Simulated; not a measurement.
# Ge2Sm2O8, PBE: a self-consistent calculation at fixed positions

Program: an electronic-structure code (development build), plane waves with its own PAW datasets. The cell is a known structure type with other elements put in, then strained and with its atoms displaced. It was generated, and needn't be a real material.

## Input

Lengths are in Å, energies in eV and positions fractional. Keys for the starting density, mixing and convergence are left out.

```yaml
crystal:
  lattice:
    - [-0.075473, 5.19512, 0.014985]
    - [5.232625, -0.075473, 0.054752]
    - [2.518128, 2.543279, -5.701034]
  atoms:
    - { symbol: Ge, position: [0.98776, 0.001525, 0.002001] }
    - { symbol: Ge, position: [0.769253, 0.252773, 0.495898] }
    - { symbol: Sm, position: [0.5248, 0.510202, 0.00088] }
    - { symbol: Sm, position: [0.274018, 0.746656, 0.51398] }
    - { symbol: O, position: [0.210702, 0.378054, 0.829021] }
    - { symbol: O, position: [0.099621, 0.242571, 0.337436] }
    - { symbol: O, position: [0.96938, 0.772292, 0.822367] }
    - { symbol: O, position: [0.573341, 0.397414, 0.308474] }
    - { symbol: O, position: [0.528659, 0.882314, 0.64171] }
    - { symbol: O, position: [0.633995, 0.0225, 0.148851] }
    - { symbol: O, position: [0.780106, 0.430065, 0.640535] }
    - { symbol: O, position: [0.205722, 0.862069, 0.149084] }
kpoints:
  mp_grid: { grid: [4, 4, 3], shift: [0.0, 0.5, 0.5] }
magnetization:
  spin_polarized: false
scf:
  occupations: { method: cold, width: 0.0776 }
  lower_state_search: "off"
hamiltonian:
  pseudopotentials: { kind: paw }
  xc: pbe
basis:
  ecutwfc: 420
```

## Result

- Free energy: -29612.3339 eV per cell, -2467.6945 eV per atom (its zero depends on the PAW datasets)
- Energy extrapolated to zero smearing: -29612.3189 eV per cell
- Valence electrons: 108
- k-points at the start of the run: 24
- Spin: not polarised

Electrons near each atom are the smooth valence density's integral over a sphere (radii in Å: Ge 1.40, Sm 1.40, O 0.95). The spheres may overlap, only waves up to 11 Å⁻¹ are summed, and the values aren't ionic charges.

| Atom | Electrons |
|---|---|
| Ge 1 | 13.97 |
| Ge 2 | 15.22 |
| Sm 3 | 13.71 |
| Sm 4 | 13.87 |
| O 5 | 5.61 |
| O 6 | 5.76 |
| O 7 | 5.65 |
| O 8 | 5.68 |
| O 9 | 5.67 |
| O 10 | 5.69 |
| O 11 | 5.85 |
| O 12 | 5.64 |

Long-wave Fourier components of the smooth valence density, as its integral over the cell times exp(-iG·r), in electrons:

| h k l | d, Å | Re | Im |
|---|---|---|---|
| 0 0 1 | 5.735 | -0.22 | 0.16 |
| 0 1 0 | 4.797 | -0.13 | -1.33 |
| 1 0 0 | 4.742 | -0.88 | 2.52 |
| 0 1 1 | 4.721 | -2.98 | -0.84 |
| 1 0 1 | 4.720 | 2.68 | 1.80 |
| 1 -1 0 | 3.740 | -3.03 | 0.85 |
| 1 1 1 | 3.633 | -1.51 | 3.03 |
| 1 -1 1 | 3.148 | 35.3 | -4.54 |
| 0 1 -1 | 3.118 | 13.5 | 12.0 |
| 1 -1 -1 | 3.118 | 37.2 | -2.28 |
| 1 1 0 | 3.096 | 33.2 | -4.79 |
| 1 0 -1 | 3.088 | 5.41 | -7.73 |
| 1 0 2 | 3.070 | 6.38 | 14.3 |
| 0 1 2 | 3.056 | 13.2 | -9.44 |

This state isn't known to be the ground state.
